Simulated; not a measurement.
# TeK, PBE with spin-orbit coupling: a self-consistent calculation at fixed positions

Program: an electronic-structure code (development build), plane waves with its own PAW datasets. The cell is a known structure type with other elements put in, at an estimated volume. It was generated, and needn't be a real material.

## Input

Lengths are in Å, energies in eV and positions fractional. Keys for the starting density, mixing and convergence are left out.

```yaml
crystal:
  lattice:
    - [0.0, 3.365075, 3.365075]
    - [3.365075, 0.0, 3.365075]
    - [3.365075, 3.365075, 0.0]
  atoms:
    - { symbol: Te, position: [0.25, 0.25, 0.25] }
    - { symbol: K, position: [0.0, 0.0, 0.0] }
kpoints:
  mp_grid: { grid: [5, 5, 5], shift: [0.0, 0.0, 0.0] }
magnetization:
  noncollinear: true
  spin_orbit: true
scf:
  occupations: { method: fermi_dirac, width: 0.0115 }
hamiltonian:
  pseudopotentials: { kind: paw_fr }
  xc: pbe
basis:
  ecutwfc: 420
```

## Result

- Free energy: -8519.8111 eV per cell, -4259.9056 eV per atom (its zero depends on the PAW datasets)
- Energy extrapolated to zero smearing: -8519.8067 eV per cell
- Valence electrons: 25
- k-points at the start of the run: 10
- Spin: spinor wavefunctions, with every site's spin moment under 0.01 μB

Electrons near each atom are the smooth valence density's integral over a sphere (radii in Å: Te 1.40, K 1.40). The spheres may overlap, only waves up to 11 Å⁻¹ are summed, and the values aren't ionic charges.

| Atom | Electrons |
|---|---|
| Te 1 | 14.18 |
| K 2 | 8.03 |

Long-wave Fourier components of the smooth valence density, as its integral over the cell times exp(-iG·r), in electrons:

| h k l | d, Å | Re | Im |
|---|---|---|---|
| 0 0 1 | 3.886 | 6.09 | -11.5 |
| 0 1 0 | 3.886 | 6.09 | -11.5 |
| 1 0 0 | 3.886 | 6.09 | -11.5 |
| 1 1 1 | 3.886 | 6.09 | 11.5 |
| 0 1 1 | 3.365 | -4.75 | 0.00 |
| 1 0 1 | 3.365 | -4.75 | 0.00 |
| 1 1 0 | 3.365 | -4.75 | 0.00 |
| 0 1 -1 | 2.380 | 11.3 | 0.00 |
| 1 0 -1 | 2.380 | 11.3 | 0.00 |
| 1 1 2 | 2.380 | 11.3 | 0.00 |
| 1 2 1 | 2.380 | 11.3 | 0.00 |
| 1 -1 0 | 2.380 | 11.3 | 0.00 |
| 2 1 1 | 2.380 | 11.3 | 0.00 |
| 0 1 2 | 2.029 | 3.04 | 6.08 |

A later search on this cell and these settings reached a state 33 meV per atom lower, so the state above isn't the ground state.
